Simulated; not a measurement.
# Al2B4RuFe3, PBE: a self-consistent calculation at fixed positions

Program: an electronic-structure code (development build), plane waves with its own PAW datasets. The cell is a crystal's, with a point defect. It was generated, and needn't be a real material.

## Input

Lengths are in Å, energies in eV and positions fractional. Keys for the starting density, mixing and convergence are left out.

```yaml
crystal:
  lattice:
    - [3.006059, -0.04096, -0.007177]
    - [1.580424, -5.603672, 0.014281]
    - [0.014118, 0.018604, -5.713536]
  atoms:
    - { symbol: Al, position: [0.991939, 0.002012, 0.998639] }
    - { symbol: Al, position: [0.006683, 0.983528, 0.510965] }
    - { symbol: B, position: [0.207541, 0.549902, 0.010131] }
    - { symbol: B, position: [0.193349, 0.55611, 0.498909] }
    - { symbol: B, position: [0.800802, 0.433475, 0.999703] }
    - { symbol: B, position: [0.768091, 0.43708, 0.506447] }
    - { symbol: Ru, position: [0.373768, 0.28672, 0.247405] }
    - { symbol: Fe, position: [0.336124, 0.301772, 0.745682] }
    - { symbol: Fe, position: [0.667597, 0.697044, 0.256694] }
    - { symbol: Fe, position: [0.658807, 0.686512, 0.740974] }
kpoints:
  mp_grid: { grid: [6, 3, 3], shift: [0.5, 0.0, 0.0] }
magnetization:
  spin_polarized: false
scf:
  occupations: { method: fermi_dirac }
  lower_state_search: "off"
hamiltonian:
  pseudopotentials: { kind: paw }
  xc: pbe
basis:
  ecutwfc: 420
```

## Result

- Free energy: -21020.7987 eV per cell, -2102.0799 eV per atom (its zero depends on the PAW datasets)
- Energy extrapolated to zero smearing: -21020.6568 eV per cell
- Valence electrons: 82
- k-points at the start of the run: 27
- Spin: not polarised

Electrons near each atom are the smooth valence density's integral over a sphere (radii in Å: Al 1.40, B 1.15, Ru 1.40, Fe 1.40). The spheres may overlap, only waves up to 11 Å⁻¹ are summed, and the values aren't ionic charges.

| Atom | Electrons |
|---|---|
| Al 1 | 2.36 |
| Al 2 | 2.39 |
| B 3 | 3.73 |
| B 4 | 3.77 |
| B 5 | 3.71 |
| B 6 | 3.76 |
| Ru 7 | 15.88 |
| Fe 8 | 16.53 |
| Fe 9 | 16.45 |
| Fe 10 | 16.52 |

Long-wave Fourier components of the smooth valence density, as its integral over the cell times exp(-iG·r), in electrons:

| h k l | d, Å | Re | Im |
|---|---|---|---|
| 0 0 1 | 5.713 | -1.61 | 0.78 |
| 0 1 0 | 5.582 | -23.2 | -0.22 |
| 0 1 -1 | 4.006 | -0.70 | 0.81 |
| 0 1 1 | 3.979 | 1.80 | -3.50 |
| 1 1 0 | 2.922 | -24.8 | -1.11 |
| 1 0 0 | 2.882 | -21.7 | 3.01 |
| 0 0 2 | 2.857 | -36.7 | -1.60 |
| 0 2 0 | 2.791 | -28.6 | -3.66 |
| 1 1 1 | 2.605 | 0.60 | -0.62 |
| 1 1 -1 | 2.598 | 0.57 | 1.98 |
| 1 0 1 | 2.580 | 3.97 | -0.83 |
| 1 0 -1 | 2.567 | -2.51 | -0.74 |
| 0 1 -2 | 2.550 | 9.43 | -2.16 |
| 0 1 2 | 2.536 | 8.33 | -1.00 |

This state isn't known to be the ground state.
